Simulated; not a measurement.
# Ni2Na2F6, PBE: a self-consistent calculation at fixed positions

Program: an electronic-structure code (development build), plane waves with its own PAW datasets. The cell is strained, with displaced atoms. It was generated, and needn't be a real material.

## Input

Lengths are in Å, energies in eV and positions fractional. Keys for the starting density, mixing and convergence are left out.

```yaml
crystal:
  lattice:
    - [3.028461, 0.002784, -0.003182]
    - [1.509611, -5.025664, 0.002862]
    - [0.007766, 0.00655, -7.377175]
  atoms:
    - { symbol: Ni, position: [0.004604, 0.007514, 0.994764] }
    - { symbol: Ni, position: [0.008459, 0.991983, 0.521182] }
    - { symbol: Na, position: [0.22843, 0.504174, 0.760521] }
    - { symbol: Na, position: [0.767429, 0.501402, 0.248685] }
    - { symbol: F, position: [0.845496, 0.187411, 0.731295] }
    - { symbol: F, position: [0.040582, 0.883983, 0.239465] }
    - { symbol: F, position: [0.677656, 0.751112, 0.938126] }
    - { symbol: F, position: [0.349583, 0.302786, 0.456055] }
    - { symbol: F, position: [0.383358, 0.216657, 0.082272] }
    - { symbol: F, position: [0.643398, 0.716523, 0.548132] }
kpoints:
  mp_grid: { grid: [6, 4, 3], shift: [0.5, 0.0, 0.5] }
magnetization:
  spin_polarized: false
scf:
  occupations: { method: gaussian, width: 0.0544 }
  lower_state_search: "off"
hamiltonian:
  pseudopotentials: { kind: paw }
  xc: pbe
basis:
  ecutwfc: 420
```

## Result

- Free energy: -19504.0363 eV per cell, -1950.4036 eV per atom (its zero depends on the PAW datasets)
- Energy extrapolated to zero smearing: -19504.0209 eV per cell
- Valence electrons: 96
- k-points at the start of the run: 36
- Spin: not polarised

Electrons near each atom are the smooth valence density's integral over a sphere (radii in Å: Ni 1.38, Na 1.40, F 0.96). The spheres may overlap, only waves up to 11 Å⁻¹ are summed, and the values aren't ionic charges.

| Atom | Electrons |
|---|---|
| Ni 1 | 17.92 |
| Ni 2 | 17.54 |
| Na 3 | 8.48 |
| Na 4 | 8.32 |
| F 5 | 6.74 |
| F 6 | 6.69 |
| F 7 | 6.72 |
| F 8 | 6.66 |
| F 9 | 6.72 |
| F 10 | 6.68 |

Long-wave Fourier components of the smooth valence density, as the integral over the cell of the density times exp(-iG·r), in electrons:

| h k l | d, Å | Re | Im |
|---|---|---|---|
| 0 0 1 | 7.377 | -0.49 | 2.11 |
| 0 1 0 | 5.027 | 21.4 | -1.02 |
| 0 1 -1 | 4.158 | 3.13 | 0.07 |
| 0 1 1 | 4.151 | 4.85 | -0.36 |
| 0 0 2 | 3.689 | 19.9 | -5.42 |
| 0 1 -2 | 2.976 | 34.7 | 7.89 |
| 0 1 2 | 2.971 | 28.4 | -3.44 |
| 1 0 0 | 2.901 | 23.4 | 3.10 |
| 1 1 0 | 2.898 | 19.2 | 1.41 |
| 1 0 1 | 2.702 | 2.14 | 1.95 |
| 1 1 1 | 2.699 | -6.72 | 2.76 |
| 1 0 -1 | 2.698 | -0.67 | -0.29 |
| 1 1 -1 | 2.696 | 2.35 | -2.75 |
| 0 2 0 | 2.514 | 16.1 | 0.16 |

This state isn't known to be the ground state. Spin polarisation was switched off, and a magnetic state may lie much lower.
